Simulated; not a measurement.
# O6La2V2, PBE +U: a self-consistent calculation at fixed positions

Program: an electronic-structure code (development build), plane waves with its own PAW datasets. The cell matches entry 4124856 of the Crystallography Open Database, at 1.037 times its volume per atom.

## Input

Lengths are in Å, energies in eV and positions fractional. Keys for the starting density, mixing and convergence are left out.

```yaml
crystal:
  lattice:
    - [3.95769813, 0.0, 0.0]
    - [0.0, 7.91539626, 0.0]
    - [0.0, 0.0, 3.95769813]
  atoms:
    - { symbol: O, position: [0.5, 0.25, 0.0] }
    - { symbol: O, position: [0.5, 0.75, 0.0] }
    - { symbol: O, position: [0.0, 0.25, 0.5] }
    - { symbol: O, position: [0.0, 0.75, 0.5] }
    - { symbol: O, position: [0.5, 0.0, 0.5] }
    - { symbol: O, position: [0.5, 0.5, 0.5] }
    - { symbol: La, position: [0.0, 0.0, 0.0] }
    - { symbol: La, position: [0.0, 0.5, 0.0] }
    - { symbol: V, position: [0.5, 0.25, 0.5], spin: 2.0 }
    - { symbol: V, position: [0.5, 0.75, 0.5], spin: 2.0 }
kpoints:
  mp_grid: { grid: [5, 3, 5], shift: [0.0, 0.5, 0.0] }
magnetization:
  spin_polarized: true
scf:
  occupations: { method: gaussian, width: 0.0132 }
  lower_state_search: full
hamiltonian:
  pseudopotentials: { kind: paw }
  xc: pbe
  hubbard:
    projectors: all-electron-ortho-atomic
    sites: [{ species: V, l: d, u_eff: 4.91 }]
basis:
  ecutwfc: 420
```

## Result

- Free energy: -21736.8069 eV per cell, -2173.6807 eV per atom (its zero depends on the PAW datasets)
- Energy extrapolated to zero smearing: -21736.8069 eV per cell
- Valence electrons: 84
- k-points at the start of the run: 38 (the crystal's symmetry wasn't imposed)
- Spin: collinear
- Total spin moment of the cell: about 0.0 μB

Electrons near each atom are the smooth valence density's integral over a sphere (radii in Å: O 0.95, La 1.40, V 1.40). The spheres may overlap, only waves up to 11 Å⁻¹ are summed, and the values aren't ionic charges. The spin moments are the program's own, from other spheres that don't overlap.

| Atom | Electrons | Spin moment, μB |
|---|---|---|
| O 1 | 5.74 | 0.00 |
| O 2 | 5.74 | 0.00 |
| O 3 | 5.74 | 0.00 |
| O 4 | 5.74 | 0.00 |
| O 5 | 5.73 | 0.00 |
| O 6 | 5.73 | 0.00 |
| La 7 | 8.06 | 0.00 |
| La 8 | 8.06 | 0.00 |
| V 9 | 13.04 | -1.50 |
| V 10 | 13.04 | 1.50 |

Long-wave Fourier components of the smooth valence density, as the integral over the cell of the density times exp(-iG·r), in electrons:

| h k l | d, Å | Re | Im |
|---|---|---|---|
| 0 0 1 | 3.958 | -18.1 | 0.00 |
| 0 2 0 | 3.958 | -18.1 | 0.00 |
| 1 0 0 | 3.958 | -18.1 | 0.00 |
| 1 1 0 | 3.540 | 0.00 | -0.04 |
| 1 -1 0 | 3.540 | 0.00 | -0.04 |
| 0 2 1 | 2.799 | 14.2 | 0.00 |
| 0 2 -1 | 2.799 | 13.9 | 0.00 |
| 1 0 1 | 2.799 | 14.1 | 0.00 |
| 1 0 -1 | 2.799 | 14.1 | 0.00 |
| 1 2 0 | 2.799 | 14.1 | 0.00 |
| 1 -2 0 | 2.799 | 14.1 | 0.00 |
| 1 1 1 | 2.639 | 0.00 | 0.10 |
| 1 1 -1 | 2.639 | 0.00 | -0.06 |
| 1 -1 1 | 2.639 | 0.00 | -0.06 |

This state isn't known to be the ground state.
